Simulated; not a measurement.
# FeNi3, a composed functional: a self-consistent calculation at fixed positions

Program: an electronic-structure code (development build), plane waves with its own PAW datasets. The cell is strained, with displaced atoms. It was generated, and needn't be a real material.

## Input

Lengths are in Å, energies in eV and positions fractional. Keys for the starting density, mixing and convergence are left out.

```yaml
crystal:
  lattice:
    - [3.741381, 0.037748, -0.080478]
    - [0.037748, 3.613505, 0.143166]
    - [-0.080478, 0.143166, 3.609373]
  atoms:
    - { symbol: Fe, position: [0.960793, 0.976256, 0.003302] }
    - { symbol: Ni, position: [0.022326, 0.542601, 0.518963] }
    - { symbol: Ni, position: [0.531713, 0.011654, 0.54761] }
    - { symbol: Ni, position: [0.464556, 0.51209, 0.020304] }
kpoints:
  mp_grid: { grid: [5, 5, 5], shift: [0.0, 0.5, 0.5] }
magnetization:
  spin_polarized: false
scf:
  occupations: { method: cold, width: 0.221 }
  lower_state_search: "off"
hamiltonian:
  pseudopotentials: { kind: paw }
  xc: { exchange: { b88: 0.76, slater: 0.24 }, correlation: vwn5 }
basis:
  ecutwfc: 420
```

## Result

- Free energy: -22051.7237 eV per cell, -5512.9309 eV per atom (its zero depends on the PAW datasets)
- Energy extrapolated to zero smearing: -22051.7137 eV per cell
- Valence electrons: 70
- k-points at the start of the run: 63
- Spin: not polarised

Electrons near each atom are the smooth valence density's integral over a sphere (radii in Å: Fe 1.40, Ni 1.38). The spheres may overlap, only waves up to 11 Å⁻¹ are summed, and the values aren't ionic charges.

| Atom | Electrons |
|---|---|
| Fe 1 | 15.83 |
| Ni 2 | 17.78 |
| Ni 3 | 17.80 |
| Ni 4 | 17.75 |

Long-wave Fourier components of the smooth valence density, as its integral over the cell times exp(-iG·r), in electrons:

| h k l | d, Å | Re | Im |
|---|---|---|---|
| 1 0 0 | 3.738 | -2.03 | 0.69 |
| 0 1 0 | 3.604 | -1.78 | 5.83 |
| 0 0 1 | 3.598 | -1.52 | 3.97 |
| 0 1 1 | 2.655 | -2.06 | 3.79 |
| 1 0 -1 | 2.653 | -1.83 | -0.04 |
| 1 1 0 | 2.625 | -1.60 | 14.4 |
| 1 -1 0 | 2.565 | -2.56 | 4.69 |
| 1 0 1 | 2.536 | -3.47 | -1.65 |
| 0 1 -1 | 2.450 | -2.11 | -3.47 |
| 1 -1 -1 | 2.181 | 41.1 | 10.4 |
| 1 1 1 | 2.148 | 38.3 | -8.07 |
| 1 1 -1 | 2.094 | 39.7 | 3.68 |
| 1 -1 1 | 2.007 | 38.8 | -1.81 |
| 2 0 0 | 1.869 | 34.4 | 1.40 |

This state isn't known to be the ground state.
